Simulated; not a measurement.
# Zn2Fe4O8, PBE +U: a self-consistent calculation at fixed positions

Program: an electronic-structure code (development build), plane waves with its own PAW datasets. The cell matches entry 9012441 of the Crystallography Open Database, at 0.972 times its volume per atom.

## Input

Lengths are in Å, energies in eV and positions fractional. Keys for the starting density, mixing and convergence are left out.

```yaml
crystal:
  lattice:
    - [0.0, 4.16797035, 4.16797035]
    - [4.16797035, 0.0, 4.16797035]
    - [4.16797035, 4.16797035, 0.0]
  atoms:
    - { symbol: Zn, position: [0.0, 0.0, 0.0], spin: 0.0 }
    - { symbol: Zn, position: [0.25, 0.25, 0.25], spin: 0.0 }
    - { symbol: Fe, position: [0.625, 0.625, 0.625], spin: 4.0 }
    - { symbol: Fe, position: [0.125, 0.625, 0.625], spin: -4.0 }
    - { symbol: Fe, position: [0.625, 0.625, 0.125], spin: 4.0 }
    - { symbol: Fe, position: [0.625, 0.125, 0.625], spin: -4.0 }
    - { symbol: O, position: [0.38, 0.38, 0.38], spin: 0.0 }
    - { symbol: O, position: [0.39, 0.87, 0.87], spin: 0.0 }
    - { symbol: O, position: [0.38, 0.38, 0.86], spin: 0.0 }
    - { symbol: O, position: [0.87, 0.39, 0.87], spin: 0.0 }
    - { symbol: O, position: [0.86, 0.38, 0.38], spin: 0.0 }
    - { symbol: O, position: [0.87, 0.87, 0.87], spin: 0.0 }
    - { symbol: O, position: [0.38, 0.86, 0.38], spin: 0.0 }
    - { symbol: O, position: [0.87, 0.87, 0.39], spin: 0.0 }
kpoints:
  mp_grid: { grid: [4, 4, 4], shift: [0.0, 0.0, 0.0] }
magnetization:
  spin_polarized: true
scf:
  occupations: { method: gaussian, width: 0.1337 }
hamiltonian:
  pseudopotentials: { kind: paw }
  xc: pbe
  hubbard:
    projectors: all-electron-ortho-atomic
    sites: [{ species: Fe, l: d, u_eff: 1.43 }]
basis:
  ecutwfc: 420
```

## Result

- Free energy: -29094.0423 eV per cell, -2078.1459 eV per atom (its zero depends on the PAW datasets)
- Energy extrapolated to zero smearing: -29094.0423 eV per cell
- Valence electrons: 136
- k-points at the start of the run: 18
- Spin: collinear
- Total spin moment of the cell: about 0.0 μB

Electrons near each atom are the smooth valence density's integral over a sphere (radii in Å: Zn 1.40, Fe 1.40, O 0.95). The spheres may overlap, only waves up to 11 Å⁻¹ are summed, and the values aren't ionic charges. The spin moments are the program's own, from other spheres that don't overlap.

| Atom | Electrons | Spin moment, μB |
|---|---|---|
| Zn 1 | 12.34 | 0.00 |
| Zn 2 | 12.34 | 0.00 |
| Fe 3 | 15.74 | 3.79 |
| Fe 4 | 15.74 | -3.79 |
| Fe 5 | 15.74 | 3.79 |
| Fe 6 | 15.74 | -3.79 |
| O 7 | 5.73 | -0.10 |
| O 8 | 5.73 | 0.10 |
| O 9 | 5.73 | -0.10 |
| O 10 | 5.73 | 0.10 |
| O 11 | 5.73 | 0.10 |
| O 12 | 5.73 | -0.10 |
| O 13 | 5.73 | 0.10 |
| O 14 | 5.73 | -0.10 |

Long-wave Fourier components of the smooth valence density, as its integral over the cell times exp(-iG·r), in electrons:

| h k l | d, Å | Re | Im |
|---|---|---|---|
| 0 0 1 | 4.813 | -10.5 | 10.5 |
| 0 1 0 | 4.813 | -10.5 | 10.5 |
| 1 0 0 | 4.813 | -10.5 | 10.5 |
| 1 1 1 | 4.813 | -10.5 | -10.5 |
| 0 1 -1 | 2.947 | 16.7 | 0.00 |
| 1 0 -1 | 2.947 | 16.7 | 0.00 |
| 1 1 2 | 2.947 | 16.7 | 0.00 |
| 1 2 1 | 2.947 | 16.7 | 0.00 |
| 1 -1 0 | 2.947 | 16.7 | 0.00 |
| 2 1 1 | 2.947 | 16.7 | 0.00 |
| 0 1 2 | 2.513 | 21.5 | 21.5 |
| 0 2 1 | 2.513 | 21.5 | 21.5 |
| 1 0 2 | 2.513 | 21.5 | 21.5 |
| 1 1 -1 | 2.513 | 21.4 | -21.4 |

This state isn't known to be the ground state.
